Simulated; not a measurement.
# CrS2Li, a composed functional: a self-consistent calculation at fixed positions

Program: an electronic-structure code (development build), plane waves with its own PAW datasets. The cell is strained, with displaced atoms. It was generated, and needn't be a real material.

## Input

Lengths are in Å, energies in eV and positions fractional. Keys for the starting density, mixing and convergence are left out.

```yaml
crystal:
  lattice:
    - [1.830397, 3.042966, -0.083242]
    - [-1.746444, 2.994495, -0.068396]
    - [-0.025862, -0.152501, 6.331297]
  atoms:
    - { symbol: Cr, position: [0.977189, 0.991696, 0.005944], spin: 3.0 }
    - { symbol: S, position: [0.280477, 0.343589, 0.224391], spin: 0.0 }
    - { symbol: S, position: [0.543158, 0.654959, 0.742788], spin: 0.0 }
    - { symbol: Li, position: [0.011679, 0.959985, 0.463976], spin: 0.0 }
kpoints:
  mp_grid: { grid: [6, 6, 3], shift: [0, 0, 0] }
magnetization:
  spin_polarized: true
scf:
  occupations: { method: fermi_dirac }
hamiltonian:
  pseudopotentials: { kind: paw }
  xc: { preset: r2scan0, exx: 0.128 }
basis:
  ecutwfc: 500
```

## Result

- Free energy: -5402.9064 eV per cell, -1350.7266 eV per atom (its zero depends on the PAW datasets)
- Energy extrapolated to zero smearing: -5402.9062 eV per cell
- Valence electrons: 29
- k-points at the start of the run: 56
- Spin: collinear
- Total spin moment of the cell: about 3.0 μB

Electrons near each atom are the smooth valence density's integral over a sphere (radii in Å: Cr 1.40, S 1.32, Li 1.40). The spheres may overlap, only waves up to 11 Å⁻¹ are summed, and the values aren't ionic charges. The spin moments are the program's own, from other spheres that don't overlap.

| Atom | Electrons | Spin moment, μB |
|---|---|---|
| Cr 1 | 13.03 | 2.89 |
| S 2 | 5.47 | -0.08 |
| S 3 | 5.31 | -0.12 |
| Li 4 | 2.79 | 0.00 |

Long-wave Fourier components of the smooth valence density, as the integral over the cell of the density times exp(-iG·r), in electrons:

| h k l | d, Å | Re | Im |
|---|---|---|---|
| 0 0 1 | 6.325 | 10.6 | -0.92 |
| 0 0 2 | 3.163 | 5.56 | -1.08 |
| 1 0 0 | 3.113 | 8.00 | -0.87 |
| 0 1 0 | 3.040 | 8.10 | 0.93 |
| 1 1 0 | 3.015 | 9.89 | 1.50 |
| 1 0 -1 | 2.829 | 10.0 | 3.60 |
| 1 1 -1 | 2.775 | 2.78 | 0.12 |
| 0 1 -1 | 2.760 | 10.6 | 0.37 |
| 1 0 1 | 2.759 | 4.23 | -1.52 |
| 0 1 1 | 2.720 | 3.39 | -1.07 |
| 1 1 1 | 2.671 | 10.0 | 3.11 |
| 1 0 -2 | 2.255 | 10.5 | 1.48 |
| 1 1 -2 | 2.238 | 8.92 | 1.59 |
| 0 1 -2 | 2.212 | 10.3 | 0.35 |

This state isn't known to be the ground state. A hybrid can settle in a wrong state on a partly filled d or f shell, so these values are doubtful.
